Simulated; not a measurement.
# Hg2O4Rb4, r2SCAN with spin-orbit coupling: a self-consistent calculation at fixed positions

Program: an electronic-structure code (development build), plane waves with its own PAW datasets. The cell is strained, with displaced atoms. It was generated, and needn't be a real material.

## Input

Lengths are in Å, energies in eV and positions fractional. Keys for the starting density, mixing and convergence are left out.

```yaml
crystal:
  lattice:
    - [0.004323, 8.226094, 0.047411]
    - [4.118349, 0.002161, -0.007164]
    - [2.072578, 2.016829, -7.103254]
  atoms:
    - { symbol: Hg, position: [0.982423, 0.01991, 0.99436] }
    - { symbol: Hg, position: [0.489672, 0.010178, 0.004231] }
    - { symbol: O, position: [0.065748, 0.158841, 0.708795] }
    - { symbol: O, position: [0.574447, 0.133728, 0.729909] }
    - { symbol: O, position: [0.421418, 0.852684, 0.275769] }
    - { symbol: O, position: [0.922922, 0.834114, 0.287588] }
    - { symbol: Rb, position: [0.169576, 0.331925, 0.334675] }
    - { symbol: Rb, position: [0.660799, 0.362347, 0.328232] }
    - { symbol: Rb, position: [0.329992, 0.680819, 0.655123] }
    - { symbol: Rb, position: [0.829334, 0.670859, 0.669203] }
kpoints:
  mp_grid: { grid: [3, 5, 3], shift: [0.0, 0.5, 0.5] }
magnetization:
  noncollinear: true
  spin_orbit: true
scf:
  occupations: { method: fermi_dirac }
hamiltonian:
  pseudopotentials: { kind: paw_fr }
  xc: r2scan
basis:
  ecutwfc: 500
```

## Result

- Free energy: -42976.8478 eV per cell, -4297.6848 eV per atom (its zero depends on the PAW datasets)
- Energy extrapolated to zero smearing: -42976.8478 eV per cell
- Valence electrons: 100
- k-points at the start of the run: 23
- Spin: spinor wavefunctions, with every site's spin moment under 0.01 μB

Electrons near each atom are the smooth valence density's integral over a sphere (radii in Å: Hg 1.40, O 0.95, Rb 1.40). The spheres may overlap, only waves up to 11 Å⁻¹ are summed, and the values aren't ionic charges.

| Atom | Electrons |
|---|---|
| Hg 1 | 18.69 |
| Hg 2 | 18.95 |
| O 3 | 5.58 |
| O 4 | 5.61 |
| O 5 | 5.65 |
| O 6 | 5.54 |
| Rb 7 | 7.50 |
| Rb 8 | 7.49 |
| Rb 9 | 7.49 |
| Rb 10 | 7.50 |

Long-wave Fourier components of the smooth valence density, as the integral over the cell of the density times exp(-iG·r), in electrons:

| h k l | d, Å | Re | Im |
|---|---|---|---|
| 1 0 0 | 7.926 | -0.29 | 0.90 |
| 0 0 1 | 7.111 | 16.2 | -0.16 |
| 1 0 1 | 6.178 | -1.79 | 3.28 |
| 1 0 -1 | 4.704 | 0.00 | 0.02 |
| 2 0 0 | 3.963 | 30.7 | 5.51 |
| 0 1 1 | 3.959 | 33.6 | -1.76 |
| 0 1 0 | 3.952 | 30.7 | -1.57 |
| 2 0 1 | 3.939 | 32.7 | 5.34 |
| 1 1 1 | 3.653 | -0.51 | 1.18 |
| 1 -1 0 | 3.647 | -0.17 | 1.20 |
| 1 0 2 | 3.627 | -0.49 | 0.73 |
| 0 0 2 | 3.556 | -0.71 | 0.02 |
| 1 -1 -1 | 3.441 | 0.44 | 1.49 |
| 1 1 0 | 3.436 | -1.08 | -1.26 |

This state isn't known to be the ground state.
